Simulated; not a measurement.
# ZnGeLi2, PBE: a self-consistent calculation at fixed positions

Program: an electronic-structure code (development build), plane waves with its own PAW datasets. The cell matches entry 1528672 of the Crystallography Open Database, at 0.995 times its volume per atom.

## Input

Lengths are in Å, energies in eV and positions fractional. Keys for the starting density, mixing and convergence are left out.

```yaml
crystal:
  lattice:
    - [0.0, 3.051824, 3.051824]
    - [3.051824, 0.0, 3.051824]
    - [3.051824, 3.051824, 0.0]
  atoms:
    - { symbol: Zn, position: [0.75, 0.75, 0.75] }
    - { symbol: Ge, position: [0.5, 0.5, 0.5] }
    - { symbol: Li, position: [0.0, 0.0, 0.0] }
    - { symbol: Li, position: [0.25, 0.25, 0.25] }
kpoints:
  mp_grid: { grid: [5, 5, 5], shift: [0.0, 0.0, 0.0] }
magnetization:
  spin_polarized: false
scf:
  occupations: { method: fermi_dirac }
  lower_state_search: "off"
hamiltonian:
  pseudopotentials: { kind: paw }
  xc: pbe
basis:
  ecutwfc: 420
```

## Result

- Free energy: -8024.6186 eV per cell, -2006.1547 eV per atom (its zero depends on the PAW datasets)
- Energy extrapolated to zero smearing: -8024.6114 eV per cell
- Valence electrons: 32
- k-points at the start of the run: 10
- Spin: not polarised

Electrons near each atom are the smooth valence density's integral over a sphere (radii in Å: Zn 1.40, Ge 1.40, Li 1.40). The spheres may overlap, only waves up to 11 Å⁻¹ are summed, and the values aren't ionic charges.

| Atom | Electrons |
|---|---|
| Zn 1 | 11.35 |
| Ge 2 | 13.02 |
| Li 3 | 2.83 |
| Li 4 | 2.93 |

Long-wave Fourier components of the smooth valence density, as the integral over the cell of the density times exp(-iG·r), in electrons:

| h k l | d, Å | Re | Im |
|---|---|---|---|
| 0 0 1 | 3.524 | -8.58 | 7.12 |
| 0 1 0 | 3.524 | -8.58 | 7.12 |
| 1 0 0 | 3.524 | -8.58 | 7.12 |
| 1 1 1 | 3.524 | -8.58 | -7.12 |
| 0 1 1 | 3.052 | 1.28 | 0.00 |
| 1 0 1 | 3.052 | 1.28 | 0.00 |
| 1 1 0 | 3.052 | 1.28 | 0.00 |
| 0 1 -1 | 2.158 | 17.5 | 0.00 |
| 1 0 -1 | 2.158 | 17.5 | 0.00 |
| 1 1 2 | 2.158 | 17.5 | 0.00 |
| 1 2 1 | 2.158 | 17.5 | 0.00 |
| 1 -1 0 | 2.158 | 17.5 | 0.00 |
| 2 1 1 | 2.158 | 17.5 | 0.00 |
| 0 1 2 | 1.840 | -5.32 | -4.47 |

This state isn't known to be the ground state.
